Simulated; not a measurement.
# Bi3Nd2CrAu2, r2SCAN: a self-consistent calculation at fixed positions

Program: an electronic-structure code (development build), plane waves with its own PAW datasets. The cell is a crystal's, with a point defect. It was generated, and needn't be a real material.

## Input

Lengths are in Å, energies in eV and positions fractional. Keys for the starting density, mixing and convergence are left out.

```yaml
crystal:
  lattice:
    - [4.456836, 0.002398, -0.01101]
    - [0.002398, 4.438315, -0.037847]
    - [-0.023588, -0.081082, 9.540909]
  atoms:
    - { symbol: Bi, position: [0.261517, 0.256002, 0.821463] }
    - { symbol: Bi, position: [0.741915, 0.754067, 0.179919] }
    - { symbol: Nd, position: [0.760563, 0.751107, 0.757098] }
    - { symbol: Nd, position: [0.256797, 0.251912, 0.240222] }
    - { symbol: Cr, position: [0.765683, 0.246112, 0.50174] }
    - { symbol: Bi, position: [0.246074, 0.743663, 0.499898] }
    - { symbol: Au, position: [0.755204, 0.245989, 0.999556] }
    - { symbol: Au, position: [0.243604, 0.752023, 0.998977] }
kpoints:
  mp_grid: { grid: [4, 4, 2], shift: [0.5, 0.0, 0.0] }
magnetization:
  spin_polarized: false
scf:
  occupations: { method: fermi_dirac, width: 0.0462 }
  lower_state_search: standard
hamiltonian:
  pseudopotentials: { kind: paw }
  xc: r2scan
basis:
  ecutwfc: 500
```

## Result

- Free energy: -81627.7555 eV per cell, -10203.4694 eV per atom (its zero depends on the PAW datasets)
- Energy extrapolated to zero smearing: -81627.6770 eV per cell
- Valence electrons: 125
- k-points at the start of the run: 16
- Spin: not polarised

Electrons near each atom are the smooth valence density's integral over a sphere (radii in Å: Bi 1.40, Nd 1.40, Cr 1.40, Au 1.40). The spheres may overlap, only waves up to 11 Å⁻¹ are summed, and the values aren't ionic charges.

| Atom | Electrons |
|---|---|
| Bi 1 | 13.07 |
| Bi 2 | 13.06 |
| Nd 3 | 11.60 |
| Nd 4 | 11.60 |
| Cr 5 | 12.85 |
| Bi 6 | 12.94 |
| Au 7 | 18.07 |
| Au 8 | 18.07 |

Long-wave Fourier components of the smooth valence density, as its integral over the cell times exp(-iG·r), in electrons:

| h k l | d, Å | Re | Im |
|---|---|---|---|
| 0 0 1 | 9.540 | 22.1 | 0.26 |
| 0 0 2 | 4.770 | 20.0 | -0.17 |
| 1 0 0 | 4.457 | 1.40 | 0.45 |
| 0 1 0 | 4.438 | 0.23 | -0.49 |
| 0 1 -1 | 4.050 | -0.26 | 0.89 |
| 1 0 -1 | 4.045 | -1.59 | -1.66 |
| 1 0 1 | 4.030 | -0.09 | -0.08 |
| 0 1 1 | 3.998 | 1.55 | 0.10 |
| 0 1 -2 | 3.277 | -11.1 | -0.90 |
| 1 0 -2 | 3.264 | -9.58 | 1.08 |
| 1 0 2 | 3.248 | 14.7 | 0.93 |
| 0 1 2 | 3.222 | 11.9 | -1.76 |
| 0 0 3 | 3.180 | -12.0 | 0.81 |
| 1 1 0 | 3.146 | 12.1 | 1.65 |

This state isn't known to be the ground state.
